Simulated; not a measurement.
# Sn4Se4, PBE: a self-consistent calculation at fixed positions

Program: an electronic-structure code (development build), plane waves with its own PAW datasets. The cell is a known structure type with other elements put in, at an estimated volume. It was generated, and needn't be a real material.

## Input

Lengths are in Å, energies in eV and positions fractional. Keys for the starting density, mixing and convergence are left out.

```yaml
crystal:
  lattice:
    - [7.312796, 0.0, 0.0]
    - [0.0, 3.894964, 0.0]
    - [0.0, 0.0, 5.654541]
  atoms:
    - { symbol: Sn, position: [0.0703, 0.25, 0.8267] }
    - { symbol: Sn, position: [0.4297, 0.75, 0.3267] }
    - { symbol: Sn, position: [0.5703, 0.25, 0.6733] }
    - { symbol: Sn, position: [0.9297, 0.75, 0.1733] }
    - { symbol: Se, position: [0.1716, 0.25, 0.37428] }
    - { symbol: Se, position: [0.3284, 0.75, 0.87428] }
    - { symbol: Se, position: [0.6716, 0.25, 0.12572] }
    - { symbol: Se, position: [0.8284, 0.75, 0.62572] }
kpoints:
  mp_grid: { grid: [3, 5, 3], shift: [0.0, 0.5, 0.5] }
magnetization:
  spin_polarized: false
scf:
  occupations: { method: fermi_dirac }
  lower_state_search: "off"
hamiltonian:
  pseudopotentials: { kind: paw }
  xc: pbe
basis:
  ecutwfc: 420
```

## Result

- Free energy: -45973.2200 eV per cell, -5746.6525 eV per atom (its zero depends on the PAW datasets)
- Energy extrapolated to zero smearing: -45973.2129 eV per cell
- Valence electrons: 120
- k-points at the start of the run: 12
- Spin: not polarised

Electrons near each atom are the smooth valence density's integral over a sphere (radii in Å: Sn 1.40, Se 1.40). The spheres may overlap, only waves up to 11 Å⁻¹ are summed, and the values aren't ionic charges.

| Atom | Electrons |
|---|---|
| Sn 1 | 12.32 |
| Sn 2 | 12.32 |
| Sn 3 | 12.32 |
| Sn 4 | 12.32 |
| Se 5 | 15.21 |
| Se 6 | 15.21 |
| Se 7 | 15.21 |
| Se 8 | 15.21 |

Long-wave Fourier components of the smooth valence density, as its integral over the cell times exp(-iG·r), in electrons:

| h k l | d, Å | Re | Im |
|---|---|---|---|
| 1 0 1 | 4.473 | 0.21 | 0.00 |
| 1 0 -1 | 4.473 | 0.21 | 0.00 |
| 2 0 0 | 3.656 | -2.89 | 0.00 |
| 0 1 1 | 3.208 | -1.95 | 0.00 |
| 0 1 -1 | 3.208 | 1.95 | 0.00 |
| 2 0 1 | 3.070 | -3.55 | 0.00 |
| 2 0 -1 | 3.070 | 3.55 | 0.00 |
| 1 1 1 | 2.938 | 20.4 | 0.00 |
| 1 1 -1 | 2.938 | 20.4 | 0.00 |
| 1 -1 1 | 2.938 | -20.4 | 0.00 |
| 1 -1 -1 | 2.938 | -20.4 | 0.00 |
| 0 0 2 | 2.827 | -17.8 | 0.00 |
| 2 1 0 | 2.666 | -56.0 | 0.00 |
| 2 -1 0 | 2.666 | 56.0 | 0.00 |

This state isn't known to be the ground state.
